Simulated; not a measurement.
# S4N8Cl8F8Ba2Cu2, a composed functional: a self-consistent calculation at fixed positions

Program: an electronic-structure code (development build), plane waves with its own PAW datasets. The cell is a stack of two films. It was generated, and needn't be a real material.

## Input

Lengths are in Å, energies in eV and positions fractional. Keys for the starting density, mixing and convergence are left out.

```yaml
crystal:
  lattice:
    - [5.794586, 0.123252, -0.00812]
    - [-0.151221, -5.293002, 0.042637]
    - [-0.035523, -0.205844, 25.50735]
  atoms:
    - { symbol: S, position: [0.485864, 0.44726, 0.045651] }
    - { symbol: S, position: [0.501758, 0.437523, 0.226841] }
    - { symbol: S, position: [0.483557, 0.456773, 0.409639] }
    - { symbol: S, position: [0.474948, 0.463242, 0.588277] }
    - { symbol: "N", position: [0.240448, 0.720236, 0.046874] }
    - { symbol: "N", position: [0.226103, 0.698381, 0.225358] }
    - { symbol: "N", position: [0.225637, 0.720715, 0.406999] }
    - { symbol: "N", position: [0.239245, 0.709196, 0.589776] }
    - { symbol: "N", position: [0.725652, 0.214859, 0.045417] }
    - { symbol: "N", position: [0.720978, 0.206377, 0.227511] }
    - { symbol: "N", position: [0.731825, 0.200646, 0.408728] }
    - { symbol: "N", position: [0.724083, 0.214494, 0.589349] }
    - { symbol: Cl, position: [0.715445, 0.695442, 0.137154] }
    - { symbol: Cl, position: [0.705143, 0.691345, 0.318659] }
    - { symbol: Cl, position: [0.711547, 0.691732, 0.497822] }
    - { symbol: Cl, position: [0.704812, 0.69031, 0.681042] }
    - { symbol: Cl, position: [0.25591, 0.218468, 0.137817] }
    - { symbol: Cl, position: [0.250765, 0.243281, 0.319222] }
    - { symbol: Cl, position: [0.247396, 0.24261, 0.497607] }
    - { symbol: Cl, position: [0.254257, 0.241833, 0.682038] }
    - { symbol: F, position: [0.011702, 0.551696, 0.782521] }
    - { symbol: F, position: [0.525479, 0.044729, 0.957536] }
    - { symbol: F, position: [0.301924, 0.042218, 0.757308] }
    - { symbol: F, position: [0.82446, 0.537248, 0.983573] }
    - { symbol: F, position: [0.214549, 0.039786, 0.845742] }
    - { symbol: F, position: [0.717265, 0.554653, 0.893761] }
    - { symbol: F, position: [0.733364, 0.033647, 0.832921] }
    - { symbol: F, position: [0.236897, 0.543324, 0.905363] }
    - { symbol: Ba, position: [0.978079, 0.04263, 0.921573] }
    - { symbol: Ba, position: [0.460707, 0.54306, 0.812697] }
    - { symbol: Cu, position: [0.010094, 0.033758, 0.793981] }
    - { symbol: Cu, position: [0.492818, 0.537791, 0.947344] }
kpoints:
  mp_grid: { grid: [3, 4, 1], shift: [0.5, 0.5, 0.5] }
magnetization:
  spin_polarized: false
scf:
  occupations: { method: fermi_dirac }
  lower_state_search: "off"
hamiltonian:
  pseudopotentials: { kind: paw }
  xc: { exchange: slater, correlation: pbe }
basis:
  ecutwfc: 420
```

## Result

- Free energy: -45259.7844 eV per cell, -1414.3683 eV per atom (its zero depends on the PAW datasets)
- Energy extrapolated to zero smearing: -45258.9009 eV per cell
- Valence electrons: 234
- k-points at the start of the run: 6
- Spin: not polarised

Electrons near each atom are the smooth valence density's integral over a sphere (radii in Å: S 1.32, N 1.02, Cl 1.28, F 0.96, Ba 1.40, Cu 1.40). The spheres may overlap, only waves up to 11 Å⁻¹ are summed, and the values aren't ionic charges.

| Atom | Electrons |
|---|---|
| S 1 | 5.00 |
| S 2 | 4.99 |
| S 3 | 4.78 |
| S 4 | 4.92 |
| N 5 | 4.08 |
| N 6 | 4.02 |
| N 7 | 4.05 |
| N 8 | 4.14 |
| N 9 | 4.17 |
| N 10 | 4.26 |
| N 11 | 4.09 |
| N 12 | 4.10 |
| Cl 13 | 5.87 |
| Cl 14 | 5.86 |
| Cl 15 | 5.87 |
| Cl 16 | 5.89 |
| Cl 17 | 5.86 |
| Cl 18 | 5.86 |
| Cl 19 | 5.87 |
| Cl 20 | 5.85 |
| F 21 | 6.55 |
| F 22 | 6.54 |
| F 23 | 6.55 |
| F 24 | 6.52 |
| F 25 | 6.71 |
| F 26 | 6.65 |
| F 27 | 6.63 |
| F 28 | 6.65 |
| Ba 29 | 7.29 |
| Ba 30 | 7.27 |
| Cu 31 | 18.99 |
| Cu 32 | 18.75 |

Long-wave Fourier components of the smooth valence density, as its integral over the cell times exp(-iG·r), in electrons:

| h k l | d, Å | Re | Im |
|---|---|---|---|
| 0 0 1 | 25.505 | 43.8 | 43.3 |
| 0 0 2 | 12.752 | 0.16 | 43.7 |
| 0 0 3 | 8.502 | -13.8 | 11.9 |
| 0 0 4 | 6.376 | 6.78 | -0.49 |
| 1 0 0 | 5.789 | -24.0 | -4.56 |
| 1 0 -1 | 5.648 | -13.7 | -12.1 |
| 1 0 1 | 5.643 | 1.09 | 23.5 |
| 0 1 0 | 5.288 | -21.9 | -4.84 |
| 1 0 -2 | 5.275 | -29.2 | 7.81 |
| 1 0 2 | 5.267 | -29.3 | 17.4 |
| 0 1 1 | 5.194 | -8.33 | 22.1 |
| 0 1 -1 | 5.162 | -6.64 | -13.3 |
| 0 0 5 | 5.101 | 22.4 | 17.0 |
| 0 1 2 | 4.913 | -34.1 | 9.28 |

This state isn't known to be the ground state.
